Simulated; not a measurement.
# Cs2Cu2Np2S6, PBE: a self-consistent calculation at fixed positions

Program: an electronic-structure code (development build), plane waves with its own PAW datasets. The cell matches entry 4303824 of the Crystallography Open Database, at 1.011 times its volume per atom.

## Input

Lengths are in Å, energies in eV and positions fractional. Keys for the starting density, mixing and convergence are left out.

```yaml
crystal:
  lattice:
    - [3.978489, 0.0, 0.0]
    - [1.989244, -7.607941, 0.0]
    - [0.0, 0.0, -10.239259]
  atoms:
    - { symbol: Cs, position: [0.74072, 0.51856, 0.75] }
    - { symbol: Cs, position: [0.25928, 0.48144, 0.25] }
    - { symbol: Cu, position: [0.46559, 0.06882, 0.75] }
    - { symbol: Cu, position: [0.53441, 0.93118, 0.25] }
    - { symbol: Np, position: [0.0, 0.0, 0.0] }
    - { symbol: Np, position: [0.0, 0.0, 0.5] }
    - { symbol: S, position: [0.0545, 0.891, 0.75] }
    - { symbol: S, position: [0.9455, 0.109, 0.25] }
    - { symbol: S, position: [0.3845, 0.231, 0.9432] }
    - { symbol: S, position: [0.6155, 0.769, 0.4432] }
    - { symbol: S, position: [0.6155, 0.769, 0.0568] }
    - { symbol: S, position: [0.3845, 0.231, 0.5568] }
kpoints:
  mp_grid: { grid: [5, 3, 2], shift: [0.0, 0.0, 0.0] }
magnetization:
  spin_polarized: false
scf:
  occupations: { method: fermi_dirac }
  lower_state_search: "off"
hamiltonian:
  pseudopotentials: { kind: paw }
  xc: pbe
basis:
  ecutwfc: 420
```

## Result

- Free energy: -59146.2713 eV per cell, -4928.8559 eV per atom (its zero depends on the PAW datasets)
- Energy extrapolated to zero smearing: -59145.7752 eV per cell
- Valence electrons: 122
- k-points at the start of the run: 16
- Spin: not polarised

Electrons near each atom are the smooth valence density's integral over a sphere (radii in Å: Cs 1.40, Cu 1.40, Np 1.40, S 1.32). The spheres may overlap, only waves up to 11 Å⁻¹ are summed, and the values aren't ionic charges.

| Atom | Electrons |
|---|---|
| Cs 1 | 6.70 |
| Cs 2 | 6.70 |
| Cu 3 | 18.66 |
| Cu 4 | 18.66 |
| Np 5 | 12.09 |
| Np 6 | 12.09 |
| S 7 | 5.45 |
| S 8 | 5.45 |
| S 9 | 5.40 |
| S 10 | 5.40 |
| S 11 | 5.40 |
| S 12 | 5.40 |

Long-wave Fourier components of the smooth valence density, as the integral over the cell of the density times exp(-iG·r), in electrons:

| h k l | d, Å | Re | Im |
|---|---|---|---|
| 0 1 0 | 7.608 | 54.8 | 0.00 |
| 0 1 1 | 6.107 | 13.9 | 0.00 |
| 0 1 -1 | 6.107 | -13.9 | 0.00 |
| 0 0 2 | 5.120 | -19.6 | 0.00 |
| 0 1 2 | 4.247 | -5.67 | 0.00 |
| 0 1 -2 | 4.247 | -5.67 | 0.00 |
| 1 0 0 | 3.849 | -18.5 | 0.00 |
| 1 1 0 | 3.849 | -18.5 | 0.00 |
| 0 2 0 | 3.804 | 33.5 | 0.00 |
| 1 0 1 | 3.603 | 4.03 | 0.00 |
| 1 0 -1 | 3.603 | -4.03 | 0.00 |
| 1 1 1 | 3.603 | -4.03 | 0.00 |
| 1 1 -1 | 3.603 | 4.03 | 0.00 |
| 0 2 1 | 3.566 | 20.0 | 0.00 |

This state isn't known to be the ground state.
